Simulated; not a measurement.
# RbDyCs2F6, PBE: a self-consistent calculation at fixed positions

Program: an electronic-structure code (development build), plane waves with its own PAW datasets. The cell is strained, with displaced atoms. It was generated, and needn't be a real material.

## Input

Lengths are in Å, energies in eV and positions fractional. Keys for the starting density, mixing and convergence are left out.

```yaml
crystal:
  lattice:
    - [-0.012558, 4.649522, 4.701445]
    - [4.895251, -0.04571, 4.734597]
    - [4.995312, 4.782735, -0.145771]
  atoms:
    - { symbol: Rb, position: [0.504669, 0.487429, 0.503824] }
    - { symbol: Dy, position: [0.991541, 0.007688, 0.999182] }
    - { symbol: Cs, position: [0.248088, 0.251566, 0.243107] }
    - { symbol: Cs, position: [0.736494, 0.761555, 0.743504] }
    - { symbol: F, position: [0.781746, 0.207215, 0.221909] }
    - { symbol: F, position: [0.231852, 0.781185, 0.224439] }
    - { symbol: F, position: [0.22375, 0.786546, 0.76876] }
    - { symbol: F, position: [0.768356, 0.21994, 0.776697] }
    - { symbol: F, position: [0.22107, 0.224406, 0.780276] }
    - { symbol: F, position: [0.771405, 0.777935, 0.226183] }
kpoints:
  mp_grid: { grid: [3, 3, 3], shift: [0.5, 0.0, 0.5] }
magnetization:
  spin_polarized: false
scf:
  occupations: { method: fermi_dirac }
  lower_state_search: "off"
hamiltonian:
  pseudopotentials: { kind: paw }
  xc: pbe
basis:
  ecutwfc: 420
```

## Result

- Free energy: -30075.5691 eV per cell, -3007.5569 eV per atom (its zero depends on the PAW datasets)
- Energy extrapolated to zero smearing: -30075.1470 eV per cell
- Valence electrons: 89
- k-points at the start of the run: 14
- Spin: not polarised

Electrons near each atom are the smooth valence density's integral over a sphere (radii in Å: Rb 1.40, Dy 1.40, Cs 1.40, F 0.96). The spheres may overlap, only waves up to 11 Å⁻¹ are summed, and the values aren't ionic charges.

| Atom | Electrons |
|---|---|
| Rb 1 | 7.52 |
| Dy 2 | 18.14 |
| Cs 3 | 6.67 |
| Cs 4 | 6.68 |
| F 5 | 6.72 |
| F 6 | 6.70 |
| F 7 | 6.69 |
| F 8 | 6.72 |
| F 9 | 6.71 |
| F 10 | 6.71 |

Long-wave Fourier components of the smooth valence density, as its integral over the cell times exp(-iG·r), in electrons:

| h k l | d, Å | Re | Im |
|---|---|---|---|
| 0 0 1 | 5.718 | 16.4 | 0.26 |
| 0 1 0 | 5.566 | 18.4 | -1.27 |
| 1 0 0 | 5.507 | 15.4 | 1.03 |
| 1 1 1 | 5.490 | 16.0 | 0.08 |
| 0 1 1 | 4.950 | 25.4 | -1.40 |
| 1 1 0 | 4.787 | 24.9 | 0.08 |
| 1 0 1 | 4.736 | 24.8 | -0.16 |
| 1 0 -1 | 3.481 | 15.9 | 0.74 |
| 1 1 2 | 3.452 | 15.6 | 0.08 |
| 0 1 -1 | 3.431 | 15.7 | -1.12 |
| 1 2 1 | 3.403 | 16.0 | -0.49 |
| 1 -1 0 | 3.393 | 15.7 | 2.24 |
| 2 1 1 | 3.306 | 14.4 | 1.57 |
| 0 1 2 | 3.008 | 5.88 | -1.19 |

This state isn't known to be the ground state.
